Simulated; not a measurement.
# Na2As4In2K4, r2SCAN: a self-consistent calculation at fixed positions

Program: an electronic-structure code (development build), plane waves with its own PAW datasets. The cell is strained, with displaced atoms. It was generated, and needn't be a real material.

## Input

Lengths are in Å, energies in eV and positions fractional. Keys for the starting density, mixing and convergence are left out.

```yaml
crystal:
  lattice:
    - [-0.120261, -0.117305, 6.88441]
    - [6.818765, 0.023215, -0.120049]
    - [3.495722, 7.838205, -3.634426]
  atoms:
    - { symbol: Na, position: [0.258277, 0.00886, 0.987468] }
    - { symbol: Na, position: [0.757407, 0.018562, 0.994972] }
    - { symbol: As, position: [0.586165, 0.619205, 0.202615] }
    - { symbol: As, position: [0.395491, 0.39027, 0.79543] }
    - { symbol: As, position: [0.89485, 0.825639, 0.803473] }
    - { symbol: As, position: [0.105434, 0.184927, 0.197076] }
    - { symbol: In, position: [0.770818, 0.499637, 0.006077] }
    - { symbol: In, position: [0.238035, 0.500649, 0.000228] }
    - { symbol: K, position: [0.840428, 0.401149, 0.649716] }
    - { symbol: K, position: [0.184137, 0.560766, 0.364406] }
    - { symbol: K, position: [0.670754, 0.06114, 0.351189] }
    - { symbol: K, position: [0.323357, 0.916559, 0.645407] }
kpoints:
  mp_grid: { grid: [3, 3, 3], shift: [0.5, 0.5, 0.5] }
magnetization:
  spin_polarized: false
scf:
  occupations: { method: cold, width: 0.0137 }
  lower_state_search: "off"
hamiltonian:
  pseudopotentials: { kind: paw }
  xc: r2scan
basis:
  ecutwfc: 500
```

## Result

- Free energy: -39836.6685 eV per cell, -3319.7224 eV per atom (its zero depends on the PAW datasets)
- Energy extrapolated to zero smearing: -39836.6685 eV per cell
- Valence electrons: 140
- k-points at the start of the run: 14
- Spin: not polarised

Electrons near each atom are the smooth valence density's integral over a sphere (radii in Å: Na 1.40, As 1.40, In 1.40, K 1.40). The spheres may overlap, only waves up to 11 Å⁻¹ are summed, and the values aren't ionic charges.

| Atom | Electrons |
|---|---|
| Na 1 | 8.32 |
| Na 2 | 8.30 |
| As 3 | 14.00 |
| As 4 | 14.01 |
| As 5 | 14.06 |
| As 6 | 14.09 |
| In 7 | 11.41 |
| In 8 | 11.45 |
| K 9 | 7.83 |
| K 10 | 7.83 |
| K 11 | 7.82 |
| K 12 | 7.83 |

Long-wave Fourier components of the smooth valence density, as the integral over the cell of the density times exp(-iG·r), in electrons:

| h k l | d, Å | Re | Im |
|---|---|---|---|
| 0 0 1 | 7.764 | 38.3 | 0.84 |
| 1 0 -1 | 6.369 | 2.61 | -1.31 |
| 0 1 1 | 6.255 | -13.7 | 0.35 |
| 0 1 0 | 6.227 | -14.6 | -1.77 |
| 1 0 0 | 6.212 | 1.34 | -2.06 |
| 1 -1 -1 | 4.928 | -0.24 | 0.05 |
| 1 1 0 | 4.759 | -0.99 | 0.35 |
| 1 -1 -2 | 4.215 | -29.1 | -4.17 |
| 1 0 -2 | 4.205 | 4.09 | 0.37 |
| 0 1 2 | 4.134 | -2.69 | 1.58 |
| 0 1 -1 | 4.111 | -0.51 | -2.27 |
| 1 -1 0 | 4.108 | 22.6 | 5.42 |
| 1 1 -1 | 4.093 | 23.5 | -1.75 |
| 1 0 1 | 4.070 | 2.31 | 2.22 |

This state isn't known to be the ground state.
